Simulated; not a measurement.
# Ag4Ni2O8, a composed functional +U: a self-consistent calculation at fixed positions

Program: an electronic-structure code (development build), plane waves with its own PAW datasets. The cell is a known structure type with other elements put in, at an estimated volume. It was generated, and needn't be a real material.

## Input

Lengths are in Å, energies in eV and positions fractional. Keys for the starting density, mixing and convergence are left out.

```yaml
crystal:
  lattice:
    - [0.0, 4.64376608, 4.64376608]
    - [4.64376608, 0.0, 4.64376608]
    - [4.64376608, 4.64376608, 0.0]
  atoms:
    - { symbol: Ag, position: [0.5, 0.5, 0.5] }
    - { symbol: Ag, position: [0.0, 0.5, 0.5] }
    - { symbol: Ag, position: [0.5, 0.5, 0.0] }
    - { symbol: Ag, position: [0.5, 0.0, 0.5] }
    - { symbol: Ni, position: [0.125, 0.125, 0.125] }
    - { symbol: Ni, position: [0.875, 0.875, 0.875] }
    - { symbol: O, position: [0.23064, 0.23064, 0.23064] }
    - { symbol: O, position: [0.19192, 0.76936, 0.76936] }
    - { symbol: O, position: [0.23064, 0.23064, 0.80808] }
    - { symbol: O, position: [0.76936, 0.19192, 0.76936] }
    - { symbol: O, position: [0.80808, 0.23064, 0.23064] }
    - { symbol: O, position: [0.76936, 0.76936, 0.76936] }
    - { symbol: O, position: [0.23064, 0.80808, 0.23064] }
    - { symbol: O, position: [0.76936, 0.76936, 0.19192] }
kpoints:
  mp_grid: { grid: [4, 4, 4], shift: [0.0, 0.0, 0.0] }
magnetization:
  spin_polarized: false
scf:
  occupations: { method: fermi_dirac }
  lower_state_search: "off"
hamiltonian:
  pseudopotentials: { kind: paw }
  xc: { exchange: { rpbe: 0.52, rpw86: 0.48 }, correlation: lyp }
  hubbard: { projectors: atomic, sites: [{ species: Ni, l: d, u_eff: 4.68 }] }
basis:
  ecutwfc: 420
```

## Result

- Free energy: -46719.4299 eV per cell, -3337.1021 eV per atom (its zero depends on the PAW datasets)
- Energy extrapolated to zero smearing: -46719.2781 eV per cell
- Valence electrons: 160
- k-points at the start of the run: 8
- Spin: not polarised

Electrons near each atom are the smooth valence density's integral over a sphere (radii in Å: Ag 1.40, Ni 1.38, O 0.95). The spheres may overlap, only waves up to 11 Å⁻¹ are summed, and the values aren't ionic charges.

| Atom | Electrons |
|---|---|
| Ag 1 | 17.75 |
| Ag 2 | 17.75 |
| Ag 3 | 17.75 |
| Ag 4 | 17.75 |
| Ni 5 | 19.83 |
| Ni 6 | 19.83 |
| O 7 | 5.54 |
| O 8 | 5.54 |
| O 9 | 5.54 |
| O 10 | 5.54 |
| O 11 | 5.54 |
| O 12 | 5.54 |
| O 13 | 5.54 |
| O 14 | 5.54 |

Eigenvalues of the Hubbard occupation matrices (for one spin):

- Ni 5 3d: 0.78 0.78 0.78 0.98 0.98
- Ni 6 3d: 0.78 0.78 0.78 0.98 0.98

Long-wave Fourier components of the smooth valence density, as its integral over the cell times exp(-iG·r), in electrons:

| h k l | d, Å | Re | Im |
|---|---|---|---|
| 0 0 1 | 5.362 | -2.09 | 0.00 |
| 0 1 0 | 5.362 | -2.09 | 0.00 |
| 1 0 0 | 5.362 | -2.09 | 0.00 |
| 1 1 1 | 5.362 | 2.09 | 0.00 |
| 0 1 -1 | 3.284 | 29.7 | 0.00 |
| 1 0 -1 | 3.284 | 29.7 | 0.00 |
| 1 1 2 | 3.284 | -29.7 | 0.00 |
| 1 2 1 | 3.284 | -29.7 | 0.00 |
| 1 -1 0 | 3.284 | 29.7 | 0.00 |
| 2 1 1 | 3.284 | -29.7 | 0.00 |
| 0 1 2 | 2.800 | -44.4 | 0.00 |
| 0 2 1 | 2.800 | -44.4 | 0.00 |
| 1 0 2 | 2.800 | -44.4 | 0.00 |
| 1 1 -1 | 2.800 | 44.4 | 0.00 |

This state isn't known to be the ground state.
